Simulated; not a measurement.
# F2Ba2C2Pd, r2SCAN: a self-consistent calculation at fixed positions

Program: an electronic-structure code (development build), plane waves with its own PAW datasets. The cell is a known structure type with other elements put in, at an estimated volume. It was generated, and needn't be a real material.

## Input

Lengths are in Å, energies in eV and positions fractional. Keys for the starting density, mixing and convergence are left out.

```yaml
crystal:
  lattice:
    - [0.0, 4.095438, 0.0]
    - [4.095438, 0.0, 0.0]
    - [2.047719, 2.047719, -6.947692]
  atoms:
    - { symbol: F, position: [0.75, 0.25, 0.5] }
    - { symbol: F, position: [0.25, 0.75, 0.5] }
    - { symbol: Ba, position: [0.3652, 0.3652, 0.2696] }
    - { symbol: Ba, position: [0.6348, 0.6348, 0.7304] }
    - { symbol: C, position: [0.5, 0.0, 0.0] }
    - { symbol: C, position: [0.0, 0.5, 0.0] }
    - { symbol: Pd, position: [0.0, 0.0, 0.0] }
kpoints:
  mp_grid: { grid: [5, 5, 3], shift: [0.5, 0.5, 0.5] }
magnetization:
  spin_polarized: false
scf:
  occupations: { method: fermi_dirac }
  lower_state_search: "off"
hamiltonian:
  pseudopotentials: { kind: paw }
  xc: r2scan
basis:
  ecutwfc: 500
```

## Result

- Free energy: -21038.8792 eV per cell, -3005.5542 eV per atom (its zero depends on the PAW datasets)
- Energy extrapolated to zero smearing: -21038.8059 eV per cell
- Valence electrons: 60
- k-points at the start of the run: 24
- Spin: not polarised

Electrons near each atom are the smooth valence density's integral over a sphere (radii in Å: F 0.96, Ba 1.40, C 1.06, Pd 1.40). The spheres may overlap, only waves up to 11 Å⁻¹ are summed, and the values aren't ionic charges.

| Atom | Electrons |
|---|---|
| F 1 | 6.75 |
| F 2 | 6.75 |
| Ba 3 | 7.49 |
| Ba 4 | 7.49 |
| C 5 | 3.62 |
| C 6 | 3.62 |
| Pd 7 | 17.77 |

Long-wave Fourier components of the smooth valence density, as its integral over the cell times exp(-iG·r), in electrons:

| h k l | d, Å | Re | Im |
|---|---|---|---|
| 0 0 1 | 6.948 | 8.23 | 0.00 |
| 0 1 0 | 3.928 | 6.86 | 0.00 |
| 0 1 1 | 3.928 | 6.86 | 0.00 |
| 1 0 0 | 3.928 | 6.86 | 0.00 |
| 1 0 1 | 3.928 | 6.86 | 0.00 |
| 0 0 2 | 3.474 | 21.4 | 0.00 |
| 0 1 2 | 3.068 | 17.7 | 0.00 |
| 0 1 -1 | 3.068 | 17.7 | 0.00 |
| 1 0 2 | 3.068 | 17.7 | 0.00 |
| 1 0 -1 | 3.068 | 17.7 | 0.00 |
| 1 1 1 | 2.896 | 2.22 | 0.00 |
| 1 -1 0 | 2.896 | 2.22 | 0.00 |
| 1 1 0 | 2.673 | 16.1 | 0.00 |
| 1 1 2 | 2.673 | 16.1 | 0.00 |

This state isn't known to be the ground state.
